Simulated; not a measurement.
# Hg4Se4, r2SCAN: a self-consistent calculation at fixed positions

Program: an electronic-structure code (development build), plane waves with its own PAW datasets. The cell is a known structure type with other elements put in, at an estimated volume, with no exact symmetry. It was generated, and needn't be a real material.

## Input

Lengths are in Å, energies in eV and positions fractional. Keys for the starting density, mixing and convergence are left out.

```yaml
crystal:
  lattice:
    - [-3.0847375, 5.92725876, 3.04656271]
    - [2.73242145, -3.1933152, 6.20018003]
    - [2.97425889, 3.01374259, -0.21070503]
  atoms:
    - { symbol: Hg, position: [0.026844, 0.981067, 0.986733] }
    - { symbol: Hg, position: [0.001454, 0.498211, 0.518835] }
    - { symbol: Hg, position: [0.503418, 0.742475, 0.749611] }
    - { symbol: Hg, position: [0.477822, 0.25325, 0.234657] }
    - { symbol: Se, position: [0.11233, 0.173775, 0.447464] }
    - { symbol: Se, position: [0.115615, 0.688685, 0.975442] }
    - { symbol: Se, position: [0.606374, 0.944415, 0.246478] }
    - { symbol: Se, position: [0.627449, 0.454399, 0.663797] }
kpoints:
  mp_grid: { grid: [3, 3, 5], shift: [0.0, 0.5, 0.5] }
magnetization:
  spin_polarized: false
scf:
  occupations: { method: fermi_dirac }
  lower_state_search: "off"
hamiltonian:
  pseudopotentials: { kind: paw }
  xc: r2scan
basis:
  ecutwfc: 500
```

## Result

- Free energy: -77224.9062 eV per cell, -9653.1133 eV per atom (its zero depends on the PAW datasets)
- Energy extrapolated to zero smearing: -77224.9049 eV per cell
- Valence electrons: 144
- k-points at the start of the run: 23
- Spin: not polarised

Electrons near each atom are the smooth valence density's integral over a sphere (radii in Å: Hg 1.40, Se 1.40). The spheres may overlap, only waves up to 11 Å⁻¹ are summed, and the values aren't ionic charges.

| Atom | Electrons |
|---|---|
| Hg 1 | 18.70 |
| Hg 2 | 18.64 |
| Hg 3 | 18.69 |
| Hg 4 | 18.60 |
| Se 5 | 15.14 |
| Se 6 | 15.22 |
| Se 7 | 15.03 |
| Se 8 | 15.14 |

Long-wave Fourier components of the smooth valence density, as the integral over the cell of the density times exp(-iG·r), in electrons:

| h k l | d, Å | Re | Im |
|---|---|---|---|
| 0 1 0 | 7.391 | -0.36 | 3.44 |
| 1 0 0 | 7.028 | 0.25 | -4.91 |
| 1 -1 0 | 5.480 | 2.72 | -5.70 |
| 1 1 0 | 4.779 | -1.15 | -3.79 |
| 0 0 1 | 4.090 | -4.30 | -0.92 |
| 1 0 1 | 3.993 | -0.47 | -4.08 |
| 1 -1 1 | 3.716 | -2.54 | -5.61 |
| 0 2 0 | 3.696 | 3.50 | -1.07 |
| 0 1 -1 | 3.658 | 51.7 | 48.6 |
| 2 0 0 | 3.514 | 60.3 | -48.8 |
| 0 1 1 | 3.504 | -1.96 | -1.16 |
| 1 -2 0 | 3.472 | 49.6 | 41.9 |
| 2 -1 0 | 3.356 | -4.54 | -7.21 |
| 1 1 1 | 3.340 | 57.8 | 47.8 |

This state isn't known to be the ground state.
